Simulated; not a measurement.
# O8Ag4Al4, r2SCAN: a self-consistent calculation at fixed positions

Program: an electronic-structure code (development build), plane waves with its own PAW datasets. The cell matches entry 1509215 of the Crystallography Open Database, at 1.016 times its volume per atom.

## Input

Lengths are in Å, energies in eV and positions fractional. Keys for the starting density, mixing and convergence are left out.

```yaml
crystal:
  lattice:
    - [5.45879428, 0.0, 0.0]
    - [0.0, 7.0164394, 0.0]
    - [0.0, 0.0, 5.40300614]
  atoms:
    - { symbol: O, position: [0.1283, 0.6765, 0.4344] }
    - { symbol: O, position: [0.8717, 0.3235, 0.9344] }
    - { symbol: O, position: [0.3717, 0.1765, 0.9344] }
    - { symbol: O, position: [0.6283, 0.8235, 0.4344] }
    - { symbol: O, position: [0.0311, 0.0723, 0.3208] }
    - { symbol: O, position: [0.9689, 0.9277, 0.8208] }
    - { symbol: O, position: [0.4689, 0.5723, 0.8208] }
    - { symbol: O, position: [0.5311, 0.4277, 0.3208] }
    - { symbol: Ag, position: [0.0532, 0.6268, 0.9968] }
    - { symbol: Ag, position: [0.9468, 0.3732, 0.4968] }
    - { symbol: Ag, position: [0.4468, 0.1268, 0.4968] }
    - { symbol: Ag, position: [0.5532, 0.8732, 0.9968] }
    - { symbol: Al, position: [0.061, 0.125, 0.0] }
    - { symbol: Al, position: [0.939, 0.875, 0.5] }
    - { symbol: Al, position: [0.439, 0.625, 0.5] }
    - { symbol: Al, position: [0.561, 0.375, 0.0] }
kpoints:
  mp_grid: { grid: [4, 3, 4], shift: [0.0, 0.0, 0.0] }
magnetization:
  spin_polarized: false
scf:
  occupations: { method: tetrahedron }
  lower_state_search: "off"
hamiltonian:
  pseudopotentials: { kind: paw }
  xc: r2scan
basis:
  ecutwfc: 500
```

## Result

- Free energy: -37138.8417 eV per cell, -2321.1776 eV per atom (its zero depends on the PAW datasets)
- Valence electrons: 136
- k-points at the start of the run: 18
- Spin: not polarised

Electrons near each atom are the smooth valence density's integral over a sphere (radii in Å: O 0.95, Ag 1.40, Al 1.40). The spheres may overlap, only waves up to 11 Å⁻¹ are summed, and the values aren't ionic charges.

| Atom | Electrons |
|---|---|
| O 1 | 5.83 |
| O 2 | 5.83 |
| O 3 | 5.83 |
| O 4 | 5.83 |
| O 5 | 5.83 |
| O 6 | 5.83 |
| O 7 | 5.83 |
| O 8 | 5.83 |
| Ag 9 | 17.91 |
| Ag 10 | 17.91 |
| Ag 11 | 17.91 |
| Ag 12 | 17.91 |
| Al 13 | 4.29 |
| Al 14 | 4.29 |
| Al 15 | 4.29 |
| Al 16 | 4.29 |

Long-wave Fourier components of the smooth valence density, as its integral over the cell times exp(-iG·r), in electrons:

| h k l | d, Å | Re | Im |
|---|---|---|---|
| 1 1 0 | 4.308 | -25.2 | 0.00 |
| 1 -1 0 | 4.308 | -25.2 | 0.00 |
| 0 1 1 | 4.281 | -1.69 | 27.0 |
| 0 1 -1 | 4.281 | 1.69 | 27.0 |
| 0 2 0 | 3.508 | -1.00 | 0.00 |
| 1 1 1 | 3.369 | -0.85 | 7.55 |
| 1 1 -1 | 3.369 | 0.85 | 7.55 |
| 1 -1 1 | 3.369 | -0.85 | 7.55 |
| 1 -1 -1 | 3.369 | 0.85 | 7.55 |
| 1 2 0 | 2.951 | -30.2 | 0.00 |
| 1 -2 0 | 2.951 | 30.2 | 0.00 |
| 2 0 0 | 2.729 | 52.9 | 0.00 |
| 0 0 2 | 2.701 | 48.6 | 27.6 |
| 1 2 1 | 2.590 | -14.2 | -29.7 |

This state isn't known to be the ground state.
